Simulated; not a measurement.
# Au4, a composed functional: a self-consistent calculation at fixed positions

Program: an electronic-structure code (development build), plane waves with its own PAW datasets. The cell is strained, with displaced atoms. It was generated, and needn't be a real material.

## Input

Lengths are in Å, energies in eV and positions fractional. Keys for the starting density, mixing and convergence are left out.

```yaml
crystal:
  lattice:
    - [-4.08791, 0.066554, 0.012097]
    - [-0.012097, -0.062136, 3.948413]
    - [-2.116557, 4.197518, 1.918119]
  atoms:
    - { symbol: Au, position: [0.055002, 0.085188, 0.977514] }
    - { symbol: Au, position: [0.575171, 0.468203, 0.949522] }
    - { symbol: Au, position: [0.298144, 0.759315, 0.441654] }
    - { symbol: Au, position: [0.750095, 0.231768, 0.505623] }
kpoints:
  mp_grid: { grid: [3, 3, 3], shift: [0, 0, 0] }
magnetization:
  spin_polarized: false
scf:
  occupations: { method: fermi_dirac }
hamiltonian:
  pseudopotentials: { kind: paw }
  xc:
    exchange: hjs_pbesol
    correlation: pbesol
    exx: { coeff: 0.305, omega: 0.155 }
basis:
  ecutwfc: 420
```

## Result

The hybrid ran on the mesh above. Its free energy and density were then corrected to a 5×5×4 mesh, by adding the change that a PBEsol run showed between the two meshes.

- Free energy: -52220.2699 eV per cell, -13055.0675 eV per atom (its zero depends on the PAW datasets)
- Valence electrons: 76
- k-points at the start of the run: 14
- Spin: not polarised

Electrons near each atom are the smooth valence density's integral over a sphere (radii in Å: Au 1.40). The spheres may overlap, only waves up to 11 Å⁻¹ are summed, and the values aren't ionic charges.

| Atom | Electrons |
|---|---|
| Au 1 | 18.09 |
| Au 2 | 18.11 |
| Au 3 | 17.92 |
| Au 4 | 17.99 |

Long-wave Fourier components of the smooth valence density, as its integral over the cell times exp(-iG·r), in electrons:

| h k l | d, Å | Re | Im |
|---|---|---|---|
| 0 0 1 | 4.192 | 0.10 | 1.90 |
| 1 0 1 | 3.721 | -1.49 | -0.69 |
| 1 0 0 | 3.627 | -3.35 | 2.19 |
| 0 1 0 | 3.614 | 0.71 | -9.52 |
| 0 1 1 | 3.530 | 3.71 | -11.1 |
| 1 1 1 | 2.849 | -2.90 | -7.97 |
| 1 -1 0 | 2.829 | -2.22 | -0.89 |
| 1 -1 1 | 2.395 | 35.6 | -0.46 |
| 1 1 2 | 2.357 | 33.3 | 1.79 |
| 1 1 0 | 2.356 | 31.8 | -11.5 |
| 1 0 2 | 2.342 | 4.49 | -1.23 |
| 0 1 -1 | 2.315 | -6.87 | -3.84 |
| 1 -1 -1 | 2.298 | 29.4 | -12.6 |
| 1 0 -1 | 2.273 | 7.22 | 0.24 |

This state isn't known to be the ground state.
